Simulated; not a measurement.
# NS2Cl6SbSe, PBE: a self-consistent calculation at fixed positions

Program: an electronic-structure code (development build), plane waves with its own PAW datasets. The cell is a crystal's, with a point defect. It was generated, and needn't be a real material.

## Input

Lengths are in Å, energies in eV and positions fractional. Keys for the starting density, mixing and convergence are left out.

```yaml
crystal:
  lattice:
    - [0.005169, -0.000576, 7.310779]
    - [4.814478, -4.130429, 3.659114]
    - [4.804415, 4.124724, -3.652315]
  atoms:
    - { symbol: "N", position: [0.997945, 0.506191, 0.502993] }
    - { symbol: S, position: [0.190826, 0.316349, 0.68851] }
    - { symbol: S, position: [0.818976, 0.680724, 0.321796] }
    - { symbol: Cl, position: [0.302619, 0.699887, 0.29352] }
    - { symbol: Cl, position: [0.707274, 0.306124, 0.709458] }
    - { symbol: Sb, position: [0.0091, 0.979268, 0.015099] }
    - { symbol: Cl, position: [0.242891, 0.18924, 0.170555] }
    - { symbol: Cl, position: [0.237255, 0.825341, 0.818898] }
    - { symbol: Cl, position: [0.765456, 0.183474, 0.171596] }
    - { symbol: Cl, position: [0.770086, 0.826039, 0.834139] }
    - { symbol: Se, position: [0.323008, 0.923265, 0.534557] }
kpoints:
  mp_grid: { grid: [4, 3, 3], shift: [0.0, 0.0, 0.0] }
magnetization:
  spin_polarized: false
scf:
  occupations: { method: fermi_dirac }
  lower_state_search: "off"
hamiltonian:
  pseudopotentials: { kind: paw }
  xc: pbe
basis:
  ecutwfc: 420
```

## Result

- Free energy: -20618.5512 eV per cell, -1874.4137 eV per atom (its zero depends on the PAW datasets)
- Energy extrapolated to zero smearing: -20618.4636 eV per cell
- Valence electrons: 90
- k-points at the start of the run: 19
- Spin: not polarised

Electrons near each atom are the smooth valence density's integral over a sphere (radii in Å: N 1.02, S 1.32, Cl 1.28, Sb 1.40, Se 1.40). The spheres may overlap, only waves up to 11 Å⁻¹ are summed, and the values aren't ionic charges.

| Atom | Electrons |
|---|---|
| N 1 | 5.40 |
| S 2 | 5.71 |
| S 3 | 5.97 |
| Cl 4 | 6.32 |
| Cl 5 | 6.15 |
| Sb 6 | 13.22 |
| Cl 7 | 6.13 |
| Cl 8 | 6.18 |
| Cl 9 | 6.21 |
| Cl 10 | 6.27 |
| Se 11 | 14.82 |

Long-wave Fourier components of the smooth valence density, as its integral over the cell times exp(-iG·r), in electrons:

| h k l | d, Å | Re | Im |
|---|---|---|---|
| 0 1 0 | 6.268 | 23.1 | 7.79 |
| 0 0 1 | 6.261 | -1.61 | 2.37 |
| 1 1 0 | 5.824 | 11.5 | -13.0 |
| 1 0 -1 | 5.816 | 14.4 | 13.8 |
| 1 1 -1 | 5.473 | 14.8 | 15.2 |
| 1 0 0 | 5.473 | 12.6 | -12.9 |
| 0 1 1 | 4.809 | 8.74 | -3.56 |
| 0 1 -1 | 4.127 | 11.1 | -6.57 |
| 2 1 -1 | 3.655 | 23.1 | -0.54 |
| 1 2 0 | 3.616 | 18.2 | -7.96 |
| 1 1 1 | 3.613 | 15.4 | 12.3 |
| 1 -1 -1 | 3.612 | 20.2 | 8.55 |
| 1 0 -2 | 3.610 | 13.6 | -10.0 |
| 1 2 -1 | 3.369 | -4.54 | 12.4 |

This state isn't known to be the ground state.
